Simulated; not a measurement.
# Gd3In3Au3, r2SCAN: a self-consistent calculation at fixed positions

Program: an electronic-structure code (development build), plane waves with its own PAW datasets. The cell is strained, with displaced atoms. It was generated, and needn't be a real material.

## Input

Lengths are in Å, energies in eV and positions fractional. Keys for the starting density, mixing and convergence are left out.

```yaml
crystal:
  lattice:
    - [3.97718, 6.680112, -0.034997]
    - [-3.476958, 6.391308, -0.093732]
    - [0.030471, -0.038557, 3.883369]
  atoms:
    - { symbol: Gd, position: [0.563176, 0.427849, 0.479441] }
    - { symbol: Gd, position: [0.411328, 0.988028, 0.478159] }
    - { symbol: Gd, position: [0.995343, 0.582942, 0.504849] }
    - { symbol: In, position: [0.258439, 0.753593, 0.99901] }
    - { symbol: In, position: [0.757427, 0.010318, 0.006274] }
    - { symbol: In, position: [0.995771, 0.242678, 0.03978] }
    - { symbol: Au, position: [0.313275, 0.317495, 0.006753] }
    - { symbol: Au, position: [0.647216, 0.675801, 0.981258] }
    - { symbol: Au, position: [0.999803, 0.987104, 0.529838] }
kpoints:
  mp_grid: { grid: [3, 3, 5], shift: [0.5, 0.5, 0.5] }
magnetization:
  spin_polarized: false
scf:
  occupations: { method: fermi_dirac }
  lower_state_search: standard
hamiltonian:
  pseudopotentials: { kind: paw }
  xc: r2scan
basis:
  ecutwfc: 500
```

## Result

- Free energy: -84346.4968 eV per cell, -9371.8330 eV per atom (its zero depends on the PAW datasets)
- Energy extrapolated to zero smearing: -84346.2845 eV per cell
- Valence electrons: 150
- k-points at the start of the run: 23
- Spin: not polarised

Electrons near each atom are the smooth valence density's integral over a sphere (radii in Å: Gd 1.40, In 1.40, Au 1.40). The spheres may overlap, only waves up to 11 Å⁻¹ are summed, and the values aren't ionic charges.

| Atom | Electrons |
|---|---|
| Gd 1 | 15.94 |
| Gd 2 | 16.00 |
| Gd 3 | 15.93 |
| In 4 | 11.77 |
| In 5 | 11.70 |
| In 6 | 11.72 |
| Au 7 | 18.08 |
| Au 8 | 18.11 |
| Au 9 | 18.23 |

Long-wave Fourier components of the smooth valence density, as its integral over the cell times exp(-iG·r), in electrons:

| h k l | d, Å | Re | Im |
|---|---|---|---|
| 1 0 0 | 6.686 | -0.65 | -3.58 |
| 1 1 0 | 6.520 | 0.42 | -3.29 |
| 0 1 0 | 6.256 | 2.34 | 2.44 |
| 2 1 0 | 3.886 | 13.2 | 13.6 |
| 0 0 1 | 3.882 | 3.78 | -1.89 |
| 1 -1 0 | 3.718 | 18.7 | -1.58 |
| 1 2 0 | 3.633 | 20.0 | -1.13 |
| 1 1 -1 | 3.367 | -8.15 | -4.26 |
| 1 0 1 | 3.364 | -10.3 | 2.53 |
| 1 0 -1 | 3.351 | -7.11 | -2.86 |
| 2 0 0 | 3.343 | 16.6 | 1.78 |
| 0 1 -1 | 3.335 | -1.04 | -4.16 |
| 1 1 1 | 3.306 | -10.4 | -1.35 |
| 0 1 1 | 3.264 | -10.6 | -2.17 |

This state isn't known to be the ground state.
